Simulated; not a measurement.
# H2Au4CdCo3N, a composed functional: a self-consistent calculation at fixed positions

Program: an electronic-structure code (development build), plane waves with its own PAW datasets. The cell is a stack of two films. It was generated, and needn't be a real material.

## Input

Lengths are in Å, energies in eV and positions fractional. Keys for the starting density, mixing and convergence are left out.

```yaml
crystal:
  lattice:
    - [4.008088, 0.05324, -0.024645]
    - [-0.065583, -5.313831, 0.001935]
    - [-0.03718, -0.00237, 6.699312]
  atoms:
    - { symbol: H, position: [0.328814, 0.189528, 0.121747] }
    - { symbol: H, position: [0.83393, 0.692414, 0.368771] }
    - { symbol: Au, position: [0.559514, 0.549146, 0.120688] }
    - { symbol: Au, position: [0.071914, 0.332641, 0.37022] }
    - { symbol: Au, position: [0.084147, 0.839264, 0.117091] }
    - { symbol: Au, position: [0.584337, 0.041211, 0.367549] }
    - { symbol: Cd, position: [0.61004, 0.856226, 0.633715] }
    - { symbol: Co, position: [0.1179, 0.109901, 0.828106] }
    - { symbol: Co, position: [0.635067, 0.361679, 0.632154] }
    - { symbol: Co, position: [0.117845, 0.610979, 0.832541] }
    - { symbol: "N", position: [0.115488, 0.357302, 0.625279] }
kpoints:
  mp_grid: { grid: [5, 4, 3], shift: [0.0, 0.0, 0.0] }
magnetization:
  spin_polarized: false
scf:
  occupations: { method: cold, width: 0.0201 }
  lower_state_search: "off"
hamiltonian:
  pseudopotentials: { kind: paw }
  xc: { exchange: r2scan, correlation: pbe }
basis:
  ecutwfc: 500
```

## Result

- Free energy: -76711.0201 eV per cell, -6973.7291 eV per atom (its zero depends on the PAW datasets)
- Energy extrapolated to zero smearing: -76711.0199 eV per cell
- Valence electrons: 154
- k-points at the start of the run: 31
- Spin: not polarised

Electrons near each atom are the smooth valence density's integral over a sphere (radii in Å: H 0.66, Au 1.40, Cd 1.40, Co 1.39, N 1.02). The spheres may overlap, only waves up to 11 Å⁻¹ are summed, and the values aren't ionic charges.

| Atom | Electrons |
|---|---|
| H 1 | 0.58 |
| H 2 | 0.59 |
| Au 3 | 18.02 |
| Au 4 | 18.68 |
| Au 5 | 18.27 |
| Au 6 | 18.75 |
| Cd 7 | 19.66 |
| Co 8 | 16.81 |
| Co 9 | 17.03 |
| Co 10 | 16.99 |
| N 11 | 5.36 |

Long-wave Fourier components of the smooth valence density, as its integral over the cell times exp(-iG·r), in electrons:

| h k l | d, Å | Re | Im |
|---|---|---|---|
| 0 0 1 | 6.699 | -8.79 | 6.85 |
| 0 1 0 | 5.312 | -0.93 | -0.86 |
| 0 1 1 | 4.163 | -6.92 | 22.2 |
| 0 1 -1 | 4.162 | -7.79 | 25.9 |
| 1 0 0 | 4.007 | 1.89 | -2.03 |
| 1 0 -1 | 3.457 | 17.0 | -27.9 |
| 1 0 1 | 3.421 | 22.6 | -17.9 |
| 0 0 2 | 3.349 | -16.8 | -8.65 |
| 1 -1 0 | 3.239 | -0.63 | 6.00 |
| 1 1 0 | 3.160 | -3.54 | -3.25 |
| 1 -1 -1 | 2.927 | 18.4 | -20.9 |
| 1 -1 1 | 2.905 | 15.9 | -22.4 |
| 1 1 -1 | 2.868 | 25.4 | 1.77 |
| 1 1 1 | 2.848 | 30.0 | -1.77 |

This state isn't known to be the ground state.
